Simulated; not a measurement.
# S4BSi, r2SCAN: a self-consistent calculation at fixed positions

Program: an electronic-structure code (development build), plane waves with its own PAW datasets. The cell is a crystal's, with a point defect. It was generated, and needn't be a real material.

## Input

Lengths are in Å, energies in eV and positions fractional. Keys for the starting density, mixing and convergence are left out.

```yaml
crystal:
  lattice:
    - [0.038984, 5.258669, -0.038282]
    - [5.610729, 0.041583, 0.05049]
    - [2.784104, 2.683085, -4.533027]
  atoms:
    - { symbol: S, position: [0.401755, 0.296571, 0.777701] }
    - { symbol: S, position: [0.773756, 0.92738, 0.807007] }
    - { symbol: S, position: [0.578184, 0.084368, 0.22238] }
    - { symbol: S, position: [0.164912, 0.700286, 0.194124] }
    - { symbol: B, position: [0.469668, 0.951656, 0.00727] }
    - { symbol: Si, position: [0.015909, 0.993272, 0.013464] }
kpoints:
  mp_grid: { grid: [4, 4, 4], shift: [0.5, 0.0, 0.0] }
magnetization:
  spin_polarized: false
scf:
  occupations: { method: fermi_dirac }
  lower_state_search: "off"
hamiltonian:
  pseudopotentials: { kind: paw }
  xc: r2scan
total_charge: 1
basis:
  ecutwfc: 500
```

## Result

- Free energy: -4420.5336 eV per cell, -736.7556 eV per atom (its zero depends on the PAW datasets)
- Energy extrapolated to zero smearing: -4420.4495 eV per cell
- Valence electrons: 30
- k-points at the start of the run: 32
- Spin: not polarised

Electrons near each atom are the smooth valence density's integral over a sphere (radii in Å: S 1.32, B 1.15, Si 1.40). The spheres may overlap, only waves up to 11 Å⁻¹ are summed, and the values aren't ionic charges.

| Atom | Electrons |
|---|---|
| S 1 | 5.38 |
| S 2 | 5.69 |
| S 3 | 5.17 |
| S 4 | 5.86 |
| B 5 | 4.19 |
| Si 6 | 4.29 |

Long-wave Fourier components of the smooth valence density, as its integral over the cell times exp(-iG·r), in electrons:

| h k l | d, Å | Re | Im |
|---|---|---|---|
| 0 1 0 | 4.811 | 9.27 | 0.49 |
| 0 1 1 | 4.734 | 9.53 | 1.40 |
| 1 0 1 | 4.579 | -3.13 | -1.74 |
| 0 0 1 | 4.538 | 8.52 | -0.32 |
| 1 0 0 | 4.521 | -4.12 | -0.57 |
| 1 1 1 | 3.865 | -1.01 | -0.41 |
| 1 -1 0 | 3.808 | -2.36 | -0.26 |
| 1 -1 1 | 2.951 | -1.98 | 8.15 |
| 1 1 0 | 2.945 | -1.44 | 7.97 |
| 1 1 2 | 2.940 | 0.53 | -9.56 |
| 1 -1 -1 | 2.885 | 0.10 | -7.43 |
| 0 2 1 | 2.805 | -4.17 | 0.88 |
| 0 1 -1 | 2.683 | 0.55 | 0.98 |
| 0 1 2 | 2.643 | 0.94 | 1.61 |

This state isn't known to be the ground state.
